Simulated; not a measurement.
# GeOCH5F, PBE: a self-consistent calculation at fixed positions

Program: an electronic-structure code (development build), plane waves with its own PAW datasets. The system is an isolated atom, molecule or cluster in a periodic box.

## Input

Lengths are in Å, energies in eV and positions fractional. Keys for the starting density, mixing and convergence are left out.

```yaml
crystal:
  lattice:
    - [14.752434, 0.0, 0.0]
    - [0.0, 13.186884, 0.0]
    - [0.0, 0.0, 13.564188]
  atoms:
    - { symbol: Ge, position: [0.424997664, 0.505656345, 0.480121146] }
    - { symbol: O, position: [0.507397386, 0.52779883, 0.579142664] }
    - { symbol: C, position: [0.589273055, 0.54194653, 0.551981648] }
    - { symbol: H, position: [0.480218378, 0.486185642, 0.389677567] }
    - { symbol: F, position: [0.358290696, 0.40082703, 0.502784453] }
    - { symbol: H, position: [0.360881012, 0.594474923, 0.463013616] }
    - { symbol: H, position: [0.641709304, 0.556560098, 0.610322433] }
    - { symbol: H, position: [0.615762597, 0.475585436, 0.516980029] }
    - { symbol: H, position: [0.599285169, 0.59917297, 0.495902163] }
kpoints:
  mp_grid: { grid: [1, 1, 1], shift: [0.0, 0.0, 0.0] }
magnetization:
  spin_polarized: false
scf:
  occupations: { method: fermi_dirac }
  lower_state_search: "off"
hamiltonian:
  pseudopotentials: { kind: paw }
  xc: pbe
basis:
  ecutwfc: 420
```

## Result

- Free energy: -6000.1045 eV per cell, -666.6783 eV per atom (its zero depends on the PAW datasets)
- Energy extrapolated to zero smearing: -6000.1045 eV per cell
- Valence electrons: 36
- k-points at the start of the run: 1
- Spin: not polarised

Electrons near each atom are the smooth valence density's integral over a sphere (radii in Å: Ge 1.40, O 0.95, C 1.06, H 0.66, F 0.96). The spheres may overlap, only waves up to 11 Å⁻¹ are summed, and the values aren't ionic charges.

| Atom | Electrons |
|---|---|
| Ge 1 | 14.14 |
| O 2 | 6.02 |
| C 3 | 5.23 |
| H 4 | 0.72 |
| F 5 | 6.73 |
| H 6 | 0.69 |
| H 7 | 0.84 |
| H 8 | 0.93 |
| H 9 | 0.91 |

Long-wave Fourier components of the smooth valence density, as its integral over the cell times exp(-iG·r), in electrons:

| h k l | d, Å | Re | Im |
|---|---|---|---|
| 1 0 0 | 14.752 | -29.5 | -8.18 |
| 0 0 1 | 13.564 | -33.7 | 2.46 |
| 0 1 0 | 13.187 | -33.2 | -0.40 |
| 1 0 1 | 9.985 | 25.4 | 6.06 |
| 1 0 -1 | 9.985 | 29.7 | 10.5 |
| 1 1 0 | 9.832 | 23.9 | 6.57 |
| 1 -1 0 | 9.832 | 31.2 | 7.64 |
| 0 1 1 | 9.455 | 30.3 | -1.63 |
| 0 1 -1 | 9.455 | 31.9 | 2.97 |
| 1 1 1 | 7.960 | -19.4 | -5.32 |
| 1 1 -1 | 7.960 | -25.0 | -8.48 |
| 1 -1 1 | 7.960 | -27.9 | -4.93 |
| 1 -1 -1 | 7.960 | -30.5 | -10.1 |
| 2 0 0 | 7.376 | 14.4 | 11.6 |

This state isn't known to be the ground state.
